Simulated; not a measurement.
# Fe4O6, PBEsol +U: a self-consistent calculation at fixed positions

Program: an electronic-structure code (development build), plane waves with its own PAW datasets. The cell is strained, with displaced atoms. It was generated, and needn't be a real material.

## Input

Lengths are in Å, energies in eV and positions fractional. Keys for the starting density, mixing and convergence are left out.

```yaml
crystal:
  lattice:
    - [2.602621, -4.497826, 0.055061]
    - [-2.546795, 1.473645, 4.600158]
    - [-2.509191, -4.443885, 0.027938]
  atoms:
    - { symbol: Fe, position: [0.703076, 0.070655, 0.642623], spin: 4.0 }
    - { symbol: Fe, position: [0.274397, 0.427343, 0.860656], spin: 4.0 }
    - { symbol: Fe, position: [0.284949, 0.93702, 0.357966], spin: 4.0 }
    - { symbol: Fe, position: [0.693668, 0.554069, 0.158116], spin: 4.0 }
    - { symbol: O, position: [0.193894, 0.746521, 0.046438], spin: 0.0 }
    - { symbol: O, position: [0.815712, 0.755849, 0.747008], spin: 0.0 }
    - { symbol: O, position: [0.499304, 0.755927, 0.439354], spin: 0.0 }
    - { symbol: O, position: [0.819528, 0.256355, 0.932098], spin: 0.0 }
    - { symbol: O, position: [0.213216, 0.260088, 0.247231], spin: 0.0 }
    - { symbol: O, position: [0.504169, 0.246493, 0.555874], spin: 0.0 }
kpoints:
  mp_grid: { grid: [5, 4, 4], shift: [0.5, 0.5, 0.5] }
magnetization:
  spin_polarized: true
scf:
  occupations: { method: fermi_dirac }
hamiltonian:
  pseudopotentials: { kind: paw }
  xc: pbesol
  hubbard:
    projectors: all-electron-ortho-atomic
    sites: [{ species: Fe, l: d, u: 6.45, j: 0.42 }]
    double_counting: amf
total_charge: 1
basis:
  ecutwfc: 420
```

## Result

- Free energy: -21179.3752 eV per cell, -2117.9375 eV per atom (its zero depends on the PAW datasets)
- Energy extrapolated to zero smearing: -21179.3644 eV per cell
- Valence electrons: 99
- k-points at the start of the run: 40
- Spin: collinear
- Total spin moment of the cell: about 3.0 μB

Electrons near each atom are the smooth valence density's integral over a sphere (radii in Å: Fe 1.40, O 0.95). The spheres may overlap, only waves up to 11 Å⁻¹ are summed, and the values aren't ionic charges. The spin moments are the program's own, from other spheres that don't overlap.

| Atom | Electrons | Spin moment, μB |
|---|---|---|
| Fe 1 | 15.63 | 0.72 |
| Fe 2 | 15.58 | 0.70 |
| Fe 3 | 15.59 | 0.30 |
| Fe 4 | 15.63 | 0.72 |
| O 5 | 5.59 | 0.10 |
| O 6 | 5.57 | 0.00 |
| O 7 | 5.60 | -0.02 |
| O 8 | 5.60 | 0.03 |
| O 9 | 5.61 | 0.02 |
| O 10 | 5.65 | 0.09 |

Long-wave Fourier components of the smooth valence density, as its integral over the cell times exp(-iG·r), in electrons:

| h k l | d, Å | Re | Im |
|---|---|---|---|
| 0 1 0 | 4.627 | -0.37 | -2.02 |
| 1 0 1 | 4.278 | 1.11 | 0.87 |
| 1 -1 0 | 4.238 | -0.86 | -0.42 |
| 0 0 1 | 4.192 | -0.83 | -0.36 |
| 1 0 0 | 3.794 | -15.5 | -1.20 |
| 1 -1 1 | 3.726 | -14.9 | -0.60 |
| 0 1 1 | 3.715 | -15.5 | 0.77 |
| 1 1 1 | 2.766 | -34.1 | -1.64 |
| 0 1 -1 | 2.724 | -34.8 | -1.96 |
| 1 -2 0 | 2.719 | -34.1 | -1.16 |
| 2 -1 1 | 2.598 | 27.9 | 4.44 |
| 1 -1 -1 | 2.555 | 29.2 | 4.11 |
| 1 0 2 | 2.551 | 29.5 | 0.14 |
| 1 1 0 | 2.379 | 0.04 | 0.27 |

A later search on this cell and these settings reached a state 6.5 meV per atom lower, so the state above isn't the ground state.
